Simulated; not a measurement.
# Cl6K2Ti, HSE06: a self-consistent calculation at fixed positions

Program: an electronic-structure code (development build), plane waves with its own PAW datasets. The cell matches entry 1534275 of the Crystallography Open Database, at 1.027 times its volume per atom.

## Input

Lengths are in Å, energies in eV and positions fractional. Keys for the starting density, mixing and convergence are left out.

```yaml
crystal:
  lattice:
    - [0.0, 4.940047, 4.940047]
    - [4.940047, 0.0, 4.940047]
    - [4.940047, 4.940047, 0.0]
  atoms:
    - { symbol: Cl, position: [0.76, 0.24, 0.24] }
    - { symbol: Cl, position: [0.24, 0.76, 0.24] }
    - { symbol: Cl, position: [0.24, 0.76, 0.76] }
    - { symbol: Cl, position: [0.76, 0.24, 0.76] }
    - { symbol: Cl, position: [0.24, 0.24, 0.76] }
    - { symbol: Cl, position: [0.76, 0.76, 0.24] }
    - { symbol: K, position: [0.25, 0.25, 0.25] }
    - { symbol: K, position: [0.75, 0.75, 0.75] }
    - { symbol: Ti, position: [0.0, 0.0, 0.0] }
kpoints:
  mp_grid: { grid: [2, 2, 2], shift: [0, 0, 0] }
magnetization:
  spin_polarized: false
scf:
  occupations: { method: fermi_dirac }
hamiltonian:
  pseudopotentials: { kind: paw }
  xc: hse06
basis:
  ecutwfc: 420
```

## Result

The hybrid ran on the mesh above. Its free energy and density were then corrected to a 3×3×3 mesh, by adding the change that a PBE run showed between the two meshes.

- Free energy: -12074.0762 eV per cell, -1341.5640 eV per atom (its zero depends on the PAW datasets)
- Valence electrons: 72
- k-points at the start of the run: 3
- Spin: not polarised

Electrons near each atom are the smooth valence density's integral over a sphere (radii in Å: Cl 1.28, K 1.40, Ti 1.40). The spheres may overlap, only waves up to 11 Å⁻¹ are summed, and the values aren't ionic charges.

| Atom | Electrons |
|---|---|
| Cl 1 | 6.24 |
| Cl 2 | 6.24 |
| Cl 3 | 6.24 |
| Cl 4 | 6.24 |
| Cl 5 | 6.24 |
| Cl 6 | 6.24 |
| K 7 | 7.78 |
| K 8 | 7.78 |
| Ti 9 | 10.87 |

Long-wave Fourier components of the smooth valence density, as its integral over the cell times exp(-iG·r), in electrons:

| h k l | d, Å | Re | Im |
|---|---|---|---|
| 0 0 1 | 5.704 | 12.1 | 0.00 |
| 0 1 0 | 5.704 | 12.1 | 0.00 |
| 1 0 0 | 5.704 | 12.1 | 0.00 |
| 1 1 1 | 5.704 | 12.1 | 0.00 |
| 0 1 1 | 4.940 | 6.71 | 0.00 |
| 1 0 1 | 4.940 | 6.71 | 0.00 |
| 1 1 0 | 4.940 | 6.71 | 0.00 |
| 0 1 -1 | 3.493 | 10.8 | 0.00 |
| 1 0 -1 | 3.493 | 10.8 | 0.00 |
| 1 1 2 | 3.493 | 10.8 | 0.00 |
| 1 2 1 | 3.493 | 10.8 | 0.00 |
| 1 -1 0 | 3.493 | 10.8 | 0.00 |
| 2 1 1 | 3.493 | 10.8 | 0.00 |
| 0 1 2 | 2.979 | 6.53 | 0.00 |

This state isn't known to be the ground state.
